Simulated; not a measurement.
# Ce2O2Pt, PBE: a self-consistent calculation at fixed positions

Program: an electronic-structure code (development build), plane waves with its own PAW datasets. The cell is a known structure type with other elements put in, then strained and with its atoms displaced. It was generated, and needn't be a real material.

## Input

Lengths are in Å, energies in eV and positions fractional. Keys for the starting density, mixing and convergence are left out.

```yaml
crystal:
  lattice:
    - [-0.049171, 3.239358, 0.043689]
    - [4.983593, -0.072282, 0.058426]
    - [2.406122, 1.516387, -5.102785]
  atoms:
    - { symbol: Ce, position: [0.342765, 0.334279, 0.356204] }
    - { symbol: Ce, position: [0.707119, 0.679727, 0.646938] }
    - { symbol: O, position: [0.347178, 0.850787, 0.280575] }
    - { symbol: O, position: [0.638766, 0.139695, 0.721961] }
    - { symbol: Pt, position: [0.968568, 0.974067, 0.997165] }
kpoints:
  mp_grid: { grid: [6, 4, 4], shift: [0.5, 0.5, 0.0] }
magnetization:
  spin_polarized: false
scf:
  occupations: { method: fermi_dirac }
  lower_state_search: "off"
hamiltonian:
  pseudopotentials: { kind: paw }
  xc: pbe
basis:
  ecutwfc: 420
```

## Result

- Free energy: -26810.0970 eV per cell, -5362.0194 eV per atom (its zero depends on the PAW datasets)
- Energy extrapolated to zero smearing: -26809.8922 eV per cell
- Valence electrons: 54
- k-points at the start of the run: 48
- Spin: not polarised

Electrons near each atom are the smooth valence density's integral over a sphere (radii in Å: Ce 1.40, O 0.95, Pt 1.40). The spheres may overlap, only waves up to 11 Å⁻¹ are summed, and the values aren't ionic charges.

| Atom | Electrons |
|---|---|
| Ce 1 | 9.53 |
| Ce 2 | 9.53 |
| O 3 | 5.66 |
| O 4 | 5.67 |
| Pt 5 | 17.00 |

Long-wave Fourier components of the smooth valence density, as its integral over the cell times exp(-iG·r), in electrons:

| h k l | d, Å | Re | Im |
|---|---|---|---|
| 0 0 1 | 5.151 | 2.71 | 0.39 |
| 0 1 0 | 4.527 | 13.3 | 2.84 |
| 0 1 1 | 4.442 | 14.5 | 3.05 |
| 1 0 0 | 3.113 | 1.71 | 2.59 |
| 1 0 1 | 3.065 | 0.66 | 2.90 |
| 0 1 -1 | 2.860 | 11.0 | 0.94 |
| 0 1 2 | 2.796 | 10.5 | 1.41 |
| 1 -1 0 | 2.753 | 9.32 | -0.67 |
| 1 1 1 | 2.678 | 7.98 | 1.51 |
| 0 0 2 | 2.576 | 0.24 | 0.49 |
| 0 2 1 | 2.490 | 21.9 | 2.71 |
| 1 -1 -1 | 2.438 | 6.18 | 0.57 |
| 1 -1 1 | 2.418 | 6.65 | 0.87 |
| 1 1 0 | 2.411 | 6.35 | 3.85 |

This state isn't known to be the ground state.
